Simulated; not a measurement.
# Zn3Ho, a composed functional: a self-consistent calculation at fixed positions

Program: an electronic-structure code (development build), plane waves with its own PAW datasets. The cell is a known structure type with other elements put in, at an estimated volume. It was generated, and needn't be a real material.

## Input

Lengths are in Å, energies in eV and positions fractional. Keys for the starting density, mixing and convergence are left out.

```yaml
crystal:
  lattice:
    - [4.018739, 0.0, 0.0]
    - [0.0, 4.018739, 0.0]
    - [0.0, 0.0, 4.018739]
  atoms:
    - { symbol: Zn, position: [0.0, 0.5, 0.5] }
    - { symbol: Zn, position: [0.5, 0.0, 0.5] }
    - { symbol: Zn, position: [0.5, 0.5, 0.0] }
    - { symbol: Ho, position: [0.0, 0.0, 0.0] }
kpoints:
  mp_grid: { grid: [3, 3, 3], shift: [0, 0, 0] }
magnetization:
  spin_polarized: false
scf:
  occupations: { method: fermi_dirac, width: 0.0145 }
hamiltonian:
  pseudopotentials: { kind: paw }
  xc:
    exchange: pbe
    correlation: pbe
    exx: { coeff: 0.308, omega: 0.309 }
basis:
  ecutwfc: 420
```

## Result

The hybrid ran on the mesh above. Its free energy and density were then corrected to a 5×5×5 mesh, by adding the change that a PBE run showed between the two meshes.

- Free energy: -21271.6222 eV per cell, -5317.9056 eV per atom (its zero depends on the PAW datasets)
- Valence electrons: 57
- Spin: not polarised

Electrons near each atom are the smooth valence density's integral over a sphere (radii in Å: Zn 1.40, Ho 1.40). The spheres may overlap, only waves up to 11 Å⁻¹ are summed, and the values aren't ionic charges.

| Atom | Electrons |
|---|---|
| Zn 1 | 11.34 |
| Zn 2 | 11.33 |
| Zn 3 | 11.34 |
| Ho 4 | 18.95 |

Long-wave Fourier components of the smooth valence density, as the integral over the cell of the density times exp(-iG·r), in electrons:

| h k l | d, Å | Re | Im |
|---|---|---|---|
| 0 0 1 | 4.019 | 6.27 | 0.00 |
| 0 1 0 | 4.019 | 6.28 | 0.00 |
| 1 0 0 | 4.019 | 6.29 | 0.00 |
| 0 1 1 | 2.842 | 4.61 | 0.00 |
| 0 1 -1 | 2.842 | 4.61 | 0.00 |
| 1 0 1 | 2.842 | 4.62 | 0.00 |
| 1 0 -1 | 2.842 | 4.62 | 0.00 |
| 1 1 0 | 2.842 | 4.63 | 0.00 |
| 1 -1 0 | 2.842 | 4.63 | 0.00 |
| 1 1 1 | 2.320 | 32.3 | 0.00 |
| 1 1 -1 | 2.320 | 32.3 | 0.00 |
| 1 -1 1 | 2.320 | 32.3 | 0.00 |
| 1 -1 -1 | 2.320 | 32.3 | 0.00 |
| 0 0 2 | 2.009 | 28.7 | 0.00 |

A later search on this cell and these settings reached a lower state, so the state above isn't the ground state. Spin polarisation was switched off, and a magnetic state may lie much lower.
